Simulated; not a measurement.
# Sn2P2Na4, r2SCAN: a self-consistent calculation at fixed positions

Program: an electronic-structure code (development build), plane waves with its own PAW datasets. The cell is a known structure type with other elements put in, then strained and with its atoms displaced. It was generated, and needn't be a real material.

## Input

Lengths are in Å, energies in eV and positions fractional. Keys for the starting density, mixing and convergence are left out.

```yaml
crystal:
  lattice:
    - [4.44204, 3.540482, 0.015275]
    - [4.618044, -3.7591, -0.001761]
    - [-0.008261, -0.012936, -5.648154]
  atoms:
    - { symbol: Sn, position: [0.500917, 0.509128, 0.005641] }
    - { symbol: Sn, position: [0.475881, 0.527848, 0.537886] }
    - { symbol: P, position: [0.254989, 0.75552, 0.716877] }
    - { symbol: P, position: [0.744345, 0.204497, 0.231833] }
    - { symbol: Na, position: [0.669598, 0.990139, 0.773841] }
    - { symbol: Na, position: [0.309989, 0.054524, 0.266124] }
    - { symbol: Na, position: [0.970536, 0.712822, 0.240096] }
    - { symbol: Na, position: [0.003823, 0.331414, 0.716688] }
kpoints:
  mp_grid: { grid: [3, 3, 3], shift: [0.5, 0.5, 0.5] }
magnetization:
  spin_polarized: false
scf:
  occupations: { method: gaussian, width: 0.0385 }
  lower_state_search: "off"
hamiltonian:
  pseudopotentials: { kind: paw }
  xc: r2scan
basis:
  ecutwfc: 500
```

## Result

- Free energy: -19545.9437 eV per cell, -2443.2430 eV per atom (its zero depends on the PAW datasets)
- Energy extrapolated to zero smearing: -19545.9399 eV per cell
- Valence electrons: 74
- k-points at the start of the run: 14
- Spin: not polarised

Electrons near each atom are the smooth valence density's integral over a sphere (radii in Å: Sn 1.40, P 1.39, Na 1.40). The spheres may overlap, only waves up to 11 Å⁻¹ are summed, and the values aren't ionic charges.

| Atom | Electrons |
|---|---|
| Sn 1 | 12.53 |
| Sn 2 | 12.90 |
| P 3 | 5.32 |
| P 4 | 4.47 |
| Na 5 | 8.26 |
| Na 6 | 8.28 |
| Na 7 | 8.26 |
| Na 8 | 8.25 |

Long-wave Fourier components of the smooth valence density, as its integral over the cell times exp(-iG·r), in electrons:

| h k l | d, Å | Re | Im |
|---|---|---|---|
| 0 1 0 | 5.818 | -12.3 | 1.49 |
| 0 0 1 | 5.648 | -0.77 | 2.01 |
| 1 0 0 | 5.550 | -14.4 | -0.76 |
| 1 1 0 | 4.526 | 11.7 | 1.01 |
| 0 1 1 | 4.056 | 5.07 | -4.16 |
| 0 1 -1 | 4.049 | -3.71 | 4.26 |
| 1 0 -1 | 3.970 | 3.79 | 7.04 |
| 1 0 1 | 3.948 | -7.27 | 1.44 |
| 1 -1 0 | 3.647 | 6.43 | 2.60 |
| 1 1 -1 | 3.537 | -1.75 | 0.61 |
| 1 1 1 | 3.527 | 2.61 | 5.04 |
| 1 -1 -1 | 3.070 | 26.2 | 1.78 |
| 1 -1 1 | 3.057 | -23.9 | -5.95 |
| 0 2 0 | 2.909 | 14.6 | -5.17 |

This state isn't known to be the ground state.
